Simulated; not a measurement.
# Ge4Te8Sr2, r2SCAN: a self-consistent calculation at fixed positions

Program: an electronic-structure code (development build), plane waves with its own PAW datasets. The cell is a slab in vacuum. It was generated, and needn't be a real material.

## Input

Lengths are in Å, energies in eV and positions fractional. Keys for the starting density, mixing and convergence are left out.

```yaml
crystal:
  lattice:
    - [6.663228, 0.0, 0.0]
    - [-0.013357, -11.559161, 0.0]
    - [0.0, 0.0, 21.56802098]
  atoms:
    - { symbol: Ge, position: [0.835367, 0.989316, 0.59507722] }
    - { symbol: Ge, position: [0.596555, 0.006002, 0.46671132] }
    - { symbol: Ge, position: [0.615831, 0.501006, 0.46590993] }
    - { symbol: Ge, position: [0.83519, 0.504532, 0.60256921] }
    - { symbol: Te, position: [0.473015, 0.674894, 0.3988477] }
    - { symbol: Te, position: [0.704004, 0.837608, 0.52344168] }
    - { symbol: Te, position: [0.43794, 0.335653, 0.39410199] }
    - { symbol: Te, position: [0.700361, 0.186836, 0.53232768] }
    - { symbol: Te, position: [0.21025, 0.997138, 0.60589801] }
    - { symbol: Te, position: [0.213169, 0.986066, 0.4505522] }
    - { symbol: Te, position: [0.432384, 0.494837, 0.57157224] }
    - { symbol: Te, position: [0.986749, 0.492196, 0.48460792] }
    - { symbol: Sr, position: [0.210527, 0.741144, 0.52432657] }
    - { symbol: Sr, position: [0.243426, 0.243112, 0.52841905] }
kpoints:
  mp_grid: { grid: [3, 2, 1], shift: [0.0, 0.0, 0.0] }
magnetization:
  spin_polarized: false
scf:
  occupations: { method: cold, width: 0.2564 }
  lower_state_search: "off"
hamiltonian:
  pseudopotentials: { kind: paw }
  xc: r2scan
efield:
  axis: 3
  dipole_correction: true
basis:
  ecutwfc: 500
```

## Result

- Free energy: -80283.1267 eV per cell, -5734.5091 eV per atom (its zero depends on the PAW datasets)
- Energy extrapolated to zero smearing: -80283.1041 eV per cell
- Valence electrons: 204
- k-points at the start of the run: 4
- Spin: not polarised

Electrons near each atom are the smooth valence density's integral over a sphere (radii in Å: Ge 1.40, Te 1.40, Sr 1.40). The spheres may overlap, only waves up to 11 Å⁻¹ are summed, and the values aren't ionic charges.

| Atom | Electrons |
|---|---|
| Ge 1 | 12.92 |
| Ge 2 | 12.99 |
| Ge 3 | 12.95 |
| Ge 4 | 12.56 |
| Te 5 | 14.04 |
| Te 6 | 14.28 |
| Te 7 | 14.02 |
| Te 8 | 14.13 |
| Te 9 | 14.15 |
| Te 10 | 14.11 |
| Te 11 | 14.20 |
| Te 12 | 14.17 |
| Sr 13 | 7.99 |
| Sr 14 | 8.01 |

Long-wave Fourier components of the smooth valence density, as its integral over the cell times exp(-iG·r), in electrons:

| h k l | d, Å | Re | Im |
|---|---|---|---|
| 0 0 1 | 21.568 | -183 | 10.0 |
| 0 1 0 | 11.559 | -0.91 | 0.60 |
| 0 0 2 | 10.784 | 128 | -16.2 |
| 0 1 1 | 10.188 | 0.81 | 9.88 |
| 0 1 -1 | 10.188 | -0.54 | -11.2 |
| 0 1 2 | 7.885 | 0.04 | -14.3 |
| 0 1 -2 | 7.885 | 3.53 | 15.7 |
| 0 0 3 | 7.189 | -61.4 | 16.2 |
| 1 0 0 | 6.663 | -32.2 | 8.77 |
| 1 0 1 | 6.366 | 18.7 | 11.1 |
| 1 0 -1 | 6.366 | 37.2 | -30.9 |
| 0 1 3 | 6.105 | -0.62 | 10.6 |
| 0 1 -3 | 6.105 | -7.02 | -11.7 |
| 0 2 0 | 5.780 | 58.1 | 6.76 |

This state isn't known to be the ground state.
